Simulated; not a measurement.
# Rh2As, PBE0: a self-consistent calculation at fixed positions

Program: an electronic-structure code (development build), plane waves with its own PAW datasets. The cell is a known structure type with other elements put in, at an estimated volume. It was generated, and needn't be a real material.

## Input

Lengths are in Å, energies in eV and positions fractional. Keys for the starting density, mixing and convergence are left out.

```yaml
crystal:
  lattice:
    - [0.0, 2.839091, 2.839091]
    - [2.839091, 0.0, 2.839091]
    - [2.839091, 2.839091, 0.0]
  atoms:
    - { symbol: Rh, position: [0.25, 0.25, 0.25], spin: 1.0 }
    - { symbol: Rh, position: [0.75, 0.75, 0.75], spin: 1.0 }
    - { symbol: As, position: [0.0, 0.0, 0.0] }
kpoints:
  mp_grid: { grid: [6, 6, 6], shift: [0, 0, 0] }
magnetization:
  spin_polarized: true
scf:
  occupations: { method: fermi_dirac, width: 0.0108 }
hamiltonian:
  pseudopotentials: { kind: paw }
  xc: pbe0
basis:
  ecutwfc: 420
```

## Result

- Free energy: -17667.5350 eV per cell, -5889.1783 eV per atom (its zero depends on the PAW datasets)
- Energy extrapolated to zero smearing: -17667.5348 eV per cell
- Valence electrons: 49
- k-points at the start of the run: 16
- Spin: collinear
- Total spin moment of the cell: about 0.0 μB

Electrons near each atom are the smooth valence density's integral over a sphere (radii in Å: Rh 1.40, As 1.40). The spheres may overlap, only waves up to 11 Å⁻¹ are summed, and the values aren't ionic charges. The spin moments are the program's own, from other spheres that don't overlap.

| Atom | Electrons | Spin moment, μB |
|---|---|---|
| Rh 1 | 16.53 | 0.02 |
| Rh 2 | 16.53 | 0.02 |
| As 3 | 14.71 | 0.00 |

Long-wave Fourier components of the smooth valence density, as its integral over the cell times exp(-iG·r), in electrons:

| h k l | d, Å | Re | Im |
|---|---|---|---|
| 0 0 1 | 3.278 | 10.5 | 0.00 |
| 0 1 0 | 3.278 | 10.5 | 0.00 |
| 1 0 0 | 3.278 | 10.5 | 0.00 |
| 1 1 1 | 3.278 | 10.5 | 0.00 |
| 0 1 1 | 2.839 | -10.8 | 0.00 |
| 1 0 1 | 2.839 | -10.8 | 0.00 |
| 1 1 0 | 2.839 | -10.8 | 0.00 |
| 0 1 -1 | 2.007 | 20.6 | 0.00 |
| 1 0 -1 | 2.007 | 20.6 | 0.00 |
| 1 1 2 | 2.007 | 20.6 | 0.00 |
| 1 2 1 | 2.007 | 20.6 | 0.00 |
| 1 -1 0 | 2.007 | 20.6 | 0.00 |
| 2 1 1 | 2.007 | 20.6 | 0.00 |
| 0 1 2 | 1.712 | 5.94 | 0.00 |

This state isn't known to be the ground state.
